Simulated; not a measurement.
# PdS2O8Na2, PBE: a self-consistent calculation at fixed positions

Program: an electronic-structure code (development build), plane waves with its own PAW datasets. The cell is a known structure type with other elements put in, at an estimated volume. It was generated, and needn't be a real material.

## Input

Lengths are in Å, energies in eV and positions fractional. Keys for the starting density, mixing and convergence are left out.

```yaml
crystal:
  lattice:
    - [4.8951, 0.0, 0.0]
    - [1.95304, 5.620045, 0.0]
    - [0.479501, 1.916656, 6.812827]
  atoms:
    - { symbol: Pd, position: [0.5, 0.0, 0.5] }
    - { symbol: S, position: [0.11685, 0.6855, 0.71516] }
    - { symbol: S, position: [0.88315, 0.3145, 0.28484] }
    - { symbol: O, position: [0.2606, 0.7845, 0.5022] }
    - { symbol: O, position: [0.7394, 0.2155, 0.4978] }
    - { symbol: O, position: [0.1031, 0.8636, 0.8513] }
    - { symbol: O, position: [0.8969, 0.1364, 0.1487] }
    - { symbol: O, position: [0.2852, 0.3997, 0.8164] }
    - { symbol: O, position: [0.7148, 0.6003, 0.1836] }
    - { symbol: O, position: [0.2087, 0.3087, 0.3426] }
    - { symbol: O, position: [0.7913, 0.6913, 0.6574] }
    - { symbol: Na, position: [0.8002, 0.2674, 0.81259] }
    - { symbol: Na, position: [0.1998, 0.7326, 0.18741] }
kpoints:
  mp_grid: { grid: [4, 4, 3], shift: [0.5, 0.0, 0.0] }
magnetization:
  spin_polarized: false
scf:
  occupations: { method: gaussian, width: 0.2141 }
  lower_state_search: "off"
hamiltonian:
  pseudopotentials: { kind: paw }
  xc: pbe
basis:
  ecutwfc: 420
```

## Result

- Free energy: -16285.7585 eV per cell, -1252.7507 eV per atom (its zero depends on the PAW datasets)
- Energy extrapolated to zero smearing: -16285.7585 eV per cell
- Valence electrons: 96
- k-points at the start of the run: 24
- Spin: not polarised

Electrons near each atom are the smooth valence density's integral over a sphere (radii in Å: Pd 1.40, S 1.32, O 0.95, Na 1.40). The spheres may overlap, only waves up to 11 Å⁻¹ are summed, and the values aren't ionic charges.

| Atom | Electrons |
|---|---|
| Pd 1 | 17.58 |
| S 2 | 7.61 |
| S 3 | 7.61 |
| O 4 | 5.73 |
| O 5 | 5.73 |
| O 6 | 5.72 |
| O 7 | 5.72 |
| O 8 | 5.69 |
| O 9 | 5.69 |
| O 10 | 5.72 |
| O 11 | 5.72 |
| Na 12 | 8.34 |
| Na 13 | 8.34 |

Long-wave Fourier components of the smooth valence density, as its integral over the cell times exp(-iG·r), in electrons:

| h k l | d, Å | Re | Im |
|---|---|---|---|
| 0 0 1 | 6.813 | -18.2 | 0.00 |
| 0 1 0 | 5.410 | 7.00 | 0.00 |
| 0 1 1 | 4.938 | -16.7 | 0.00 |
| 1 0 0 | 4.622 | 3.92 | 0.00 |
| 1 1 0 | 4.258 | 7.42 | 0.00 |
| 1 1 1 | 3.964 | 8.75 | 0.00 |
| 1 0 -1 | 3.872 | 20.0 | 0.00 |
| 1 0 1 | 3.780 | 14.6 | 0.00 |
| 0 1 -1 | 3.769 | -12.2 | 0.00 |
| 0 0 2 | 3.406 | -5.70 | 0.00 |
| 1 1 -1 | 3.338 | 25.1 | 0.00 |
| 0 1 2 | 3.316 | 38.9 | 0.00 |
| 1 -1 0 | 3.060 | -23.2 | 0.00 |
| 1 -1 -1 | 2.988 | 9.73 | 0.00 |

This state isn't known to be the ground state.
